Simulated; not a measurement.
# Pd2O2, PBE +U: a self-consistent calculation at fixed positions

Program: an electronic-structure code (development build), plane waves with its own PAW datasets. The cell is a known structure type with other elements put in, at an estimated volume. It was generated, and needn't be a real material.

## Input

Lengths are in Å, energies in eV and positions fractional. Keys for the starting density, mixing and convergence are left out.

```yaml
crystal:
  lattice:
    - [4.46837779, 2.23418889, 2.23418889]
    - [2.23418889, 4.46837779, 2.23418889]
    - [2.23418889, 2.23418889, 4.46837779]
  symmetry: { detect: false, time_reversal: true }
  atoms:
    - { symbol: Pd, position: [0.0, 0.0, 0.0], spin: 2.0 }
    - { symbol: Pd, position: [0.5, 0.5, 0.5], spin: 2.0 }
    - { symbol: O, position: [0.25, 0.25, 0.25] }
    - { symbol: O, position: [0.75, 0.75, 0.75] }
kpoints:
  mp_grid: { grid: [7, 7, 7], shift: [0.0, 0.0, 0.0] }
magnetization:
  spin_polarized: true
scf:
  occupations: { method: gaussian, width: 0.0628 }
hamiltonian:
  pseudopotentials: { kind: paw }
  xc: pbe
  hubbard:
    projectors: all-electron-ortho-atomic
    sites: [{ species: Pd, l: d, u_eff: 2.32 }]
basis:
  ecutwfc: 420
```

## Result

- Free energy: -15073.7772 eV per cell, -3768.4443 eV per atom (its zero depends on the PAW datasets)
- Energy extrapolated to zero smearing: -15073.7772 eV per cell
- Valence electrons: 48
- k-points at the start of the run: 172
- Spin: collinear
- Total spin moment of the cell: about 0.0 μB

Electrons near each atom are the smooth valence density's integral over a sphere (radii in Å: Pd 1.40, O 0.95). The spheres may overlap, only waves up to 11 Å⁻¹ are summed, and the values aren't ionic charges. The spin moments are the program's own, from other spheres that don't overlap.

| Atom | Electrons | Spin moment, μB |
|---|---|---|
| Pd 1 | 17.19 | 0.92 |
| Pd 2 | 17.19 | -0.92 |
| O 3 | 5.58 | 0.00 |
| O 4 | 5.58 | 0.00 |

Long-wave Fourier components of the smooth valence density, as the integral over the cell of the density times exp(-iG·r), in electrons:

| h k l | d, Å | Re | Im |
|---|---|---|---|
| 0 1 1 | 2.580 | 12.5 | 0.00 |
| 1 0 1 | 2.580 | 12.5 | 0.00 |
| 1 1 0 | 2.580 | 12.5 | 0.00 |
| 2 2 2 | 2.580 | 12.5 | 0.00 |
| 1 1 2 | 2.234 | 24.1 | 0.00 |
| 1 2 1 | 2.234 | 24.1 | 0.00 |
| 2 1 1 | 2.234 | 24.1 | 0.00 |
| 0 1 -1 | 1.580 | 13.6 | 0.00 |
| 1 0 -1 | 1.580 | 13.6 | 0.00 |
| 1 -1 0 | 1.580 | 13.6 | 0.00 |
| 2 3 3 | 1.580 | 13.6 | 0.00 |
| 3 2 3 | 1.580 | 13.6 | 0.00 |
| 3 3 2 | 1.580 | 13.6 | 0.00 |
| 0 0 2 | 1.347 | 3.51 | 0.00 |

This state isn't known to be the ground state.
